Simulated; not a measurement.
# TiSn2, r2SCAN: a self-consistent calculation at fixed positions

Program: an electronic-structure code (development build), plane waves with its own PAW datasets. The cell is a known structure type with other elements put in, at an estimated volume. It was generated, and needn't be a real material.

## Input

Lengths are in Å, energies in eV and positions fractional. Keys for the starting density, mixing and convergence are left out.

```yaml
crystal:
  lattice:
    - [-2.494104, 2.691807, 0.0]
    - [2.494104, 0.0, 5.113251]
    - [2.494104, 2.691807, 0.0]
  atoms:
    - { symbol: Ti, position: [0.0, 0.0, 0.0] }
    - { symbol: Sn, position: [0.322, 0.644, 0.678] }
    - { symbol: Sn, position: [0.678, 0.356, 0.322] }
kpoints:
  mp_grid: { grid: [5, 4, 5], shift: [0.5, 0.0, 0.5] }
magnetization:
  spin_polarized: false
scf:
  occupations: { method: methfessel_paxton, width: 0.0984 }
  lower_state_search: "off"
hamiltonian:
  pseudopotentials: { kind: paw }
  xc: r2scan
basis:
  ecutwfc: 500
```

## Result

- Free energy: -14581.3280 eV per cell, -4860.4427 eV per atom (its zero depends on the PAW datasets)
- Energy extrapolated to zero smearing: -14581.3278 eV per cell
- Valence electrons: 40
- k-points at the start of the run: 33
- Spin: not polarised

Electrons near each atom are the smooth valence density's integral over a sphere (radii in Å: Ti 1.40, Sn 1.40). The spheres may overlap, only waves up to 11 Å⁻¹ are summed, and the values aren't ionic charges.

| Atom | Electrons |
|---|---|
| Ti 1 | 10.49 |
| Sn 2 | 12.29 |
| Sn 3 | 12.29 |

Long-wave Fourier components of the smooth valence density, as its integral over the cell times exp(-iG·r), in electrons:

| h k l | d, Å | Re | Im |
|---|---|---|---|
| 0 1 0 | 5.113 | -4.14 | 0.00 |
| 0 0 1 | 3.445 | 0.02 | 0.00 |
| 1 0 0 | 3.445 | 0.02 | 0.00 |
| 1 0 1 | 2.692 | 21.3 | 0.00 |
| 0 2 0 | 2.557 | 2.91 | 0.00 |
| 0 1 -1 | 2.494 | 19.4 | 0.00 |
| 0 2 1 | 2.494 | 19.4 | 0.00 |
| 1 1 0 | 2.494 | 19.4 | 0.00 |
| 1 -2 0 | 2.494 | 19.4 | 0.00 |
| 1 -1 -1 | 2.494 | 19.6 | 0.00 |
| 1 1 1 | 2.382 | -2.22 | 0.00 |
| 1 -1 1 | 2.382 | -2.22 | 0.00 |
| 1 0 -1 | 2.242 | -1.98 | 0.00 |
| 1 -2 -1 | 2.242 | -1.98 | 0.00 |

This state isn't known to be the ground state.
